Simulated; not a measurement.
# W2Tb2Cd2Te6, PBE: a self-consistent calculation at fixed positions

Program: an electronic-structure code (development build), plane waves with its own PAW datasets. The cell is a known structure type with other elements put in, then strained and with its atoms displaced. It was generated, and needn't be a real material.

## Input

Lengths are in Å, energies in eV and positions fractional. Keys for the starting density, mixing and convergence are left out.

```yaml
crystal:
  lattice:
    - [4.243509, -0.106831, -0.00689]
    - [2.321118, -7.821465, -0.105054]
    - [0.018056, -0.142678, -10.981055]
  atoms:
    - { symbol: W, position: [0.766044, 0.488384, 0.237837] }
    - { symbol: W, position: [0.289548, 0.487864, 0.746944] }
    - { symbol: Tb, position: [0.026224, 0.989887, 0.508923] }
    - { symbol: Tb, position: [0.998432, 0.995592, 0.989083] }
    - { symbol: Cd, position: [0.459706, 0.07582, 0.249847] }
    - { symbol: Cd, position: [0.516023, 0.910219, 0.74522] }
    - { symbol: Te, position: [0.363453, 0.258117, 0.455825] }
    - { symbol: Te, position: [0.620889, 0.756934, 0.949336] }
    - { symbol: Te, position: [0.589945, 0.748972, 0.539542] }
    - { symbol: Te, position: [0.392012, 0.253157, 0.0567] }
    - { symbol: Te, position: [0.067533, 0.878577, 0.262235] }
    - { symbol: Te, position: [0.936693, 0.138232, 0.753923] }
kpoints:
  mp_grid: { grid: [5, 3, 2], shift: [0.0, 0.0, 0.5] }
magnetization:
  spin_polarized: false
scf:
  occupations: { method: fermi_dirac }
  lower_state_search: "off"
hamiltonian:
  pseudopotentials: { kind: paw }
  xc: pbe
basis:
  ecutwfc: 420
```

## Result

- Free energy: -99025.1880 eV per cell, -8252.0990 eV per atom (its zero depends on the PAW datasets)
- Energy extrapolated to zero smearing: -99024.1263 eV per cell
- Valence electrons: 202
- k-points at the start of the run: 15
- Spin: not polarised

Electrons near each atom are the smooth valence density's integral over a sphere (radii in Å: W 1.40, Tb 1.40, Cd 1.40, Te 1.40). The spheres may overlap, only waves up to 11 Å⁻¹ are summed, and the values aren't ionic charges.

| Atom | Electrons |
|---|---|
| W 1 | 11.72 |
| W 2 | 11.72 |
| Tb 3 | 17.14 |
| Tb 4 | 17.08 |
| Cd 5 | 19.09 |
| Cd 6 | 19.06 |
| Te 7 | 14.11 |
| Te 8 | 14.25 |
| Te 9 | 14.25 |
| Te 10 | 14.19 |
| Te 11 | 14.28 |
| Te 12 | 14.27 |

Long-wave Fourier components of the smooth valence density, as its integral over the cell times exp(-iG·r), in electrons:

| h k l | d, Å | Re | Im |
|---|---|---|---|
| 0 0 1 | 10.978 | -1.31 | 1.35 |
| 0 1 0 | 7.759 | 61.3 | 0.09 |
| 0 1 1 | 6.415 | -14.7 | -1.23 |
| 0 1 -1 | 6.260 | 13.5 | -2.52 |
| 0 0 2 | 5.489 | -7.99 | -0.22 |
| 0 1 2 | 4.537 | 0.42 | 7.01 |
| 0 1 -2 | 4.427 | 7.11 | 0.17 |
| 1 1 0 | 4.143 | -8.81 | -6.83 |
| 1 0 0 | 4.038 | -17.9 | -6.46 |
| 1 1 1 | 3.888 | 10.6 | 8.44 |
| 0 2 0 | 3.879 | 14.5 | 9.28 |
| 1 1 -1 | 3.865 | -12.1 | -1.30 |
| 1 0 -1 | 3.795 | 5.72 | 8.32 |
| 1 0 1 | 3.784 | -4.70 | 5.20 |

This state isn't known to be the ground state.
